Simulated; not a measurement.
# CeCl, PBE: a self-consistent calculation at fixed positions

Program: an electronic-structure code (development build), plane waves with its own PAW datasets. The cell is a known structure type with other elements put in, then strained and with its atoms displaced. It was generated, and needn't be a real material.

## Input

Lengths are in Å, energies in eV and positions fractional. Keys for the starting density, mixing and convergence are left out.

```yaml
crystal:
  lattice:
    - [0.058151, 2.980987, 3.25164]
    - [3.315399, -0.088976, 3.398767]
    - [3.251158, 3.063874, -0.024735]
  atoms:
    - { symbol: Ce, position: [0.916912, 0.052807, 0.067849] }
    - { symbol: Cl, position: [0.544352, 0.44089, 0.453052] }
kpoints:
  mp_grid: { grid: [5, 5, 5], shift: [0.0, 0.0, 0.0] }
magnetization:
  spin_polarized: false
scf:
  occupations: { method: fermi_dirac }
  lower_state_search: "off"
hamiltonian:
  pseudopotentials: { kind: paw }
  xc: pbe
basis:
  ecutwfc: 420
```

## Result

- Free energy: -7656.7670 eV per cell, -3828.3835 eV per atom (its zero depends on the PAW datasets)
- Energy extrapolated to zero smearing: -7656.6101 eV per cell
- Valence electrons: 19
- k-points at the start of the run: 63
- Spin: not polarised

Electrons near each atom are the smooth valence density's integral over a sphere (radii in Å: Ce 1.40, Cl 1.28). The spheres may overlap, only waves up to 11 Å⁻¹ are summed, and the values aren't ionic charges.

| Atom | Electrons |
|---|---|
| Ce 1 | 9.35 |
| Cl 2 | 6.27 |

Long-wave Fourier components of the smooth valence density, as its integral over the cell times exp(-iG·r), in electrons:

| h k l | d, Å | Re | Im |
|---|---|---|---|
| 0 1 0 | 3.823 | 1.82 | -3.80 |
| 0 0 1 | 3.730 | 1.39 | -3.92 |
| 1 1 1 | 3.683 | 1.86 | -3.15 |
| 1 0 0 | 3.601 | 0.97 | 4.21 |
| 1 1 0 | 3.332 | 9.22 | 1.37 |
| 0 1 1 | 3.252 | 6.71 | -1.20 |
| 1 0 1 | 3.064 | 8.30 | 0.51 |
| 1 2 1 | 2.372 | 4.09 | 0.06 |
| 0 1 -1 | 2.318 | 4.96 | 0.43 |
| 1 0 -1 | 2.286 | 3.28 | 0.96 |
| 1 -1 0 | 2.231 | 3.12 | 0.61 |
| 1 1 2 | 2.230 | 3.39 | -0.23 |
| 2 1 1 | 2.197 | 4.17 | 0.88 |
| 1 2 0 | 2.042 | 0.45 | -0.97 |

This state isn't known to be the ground state.
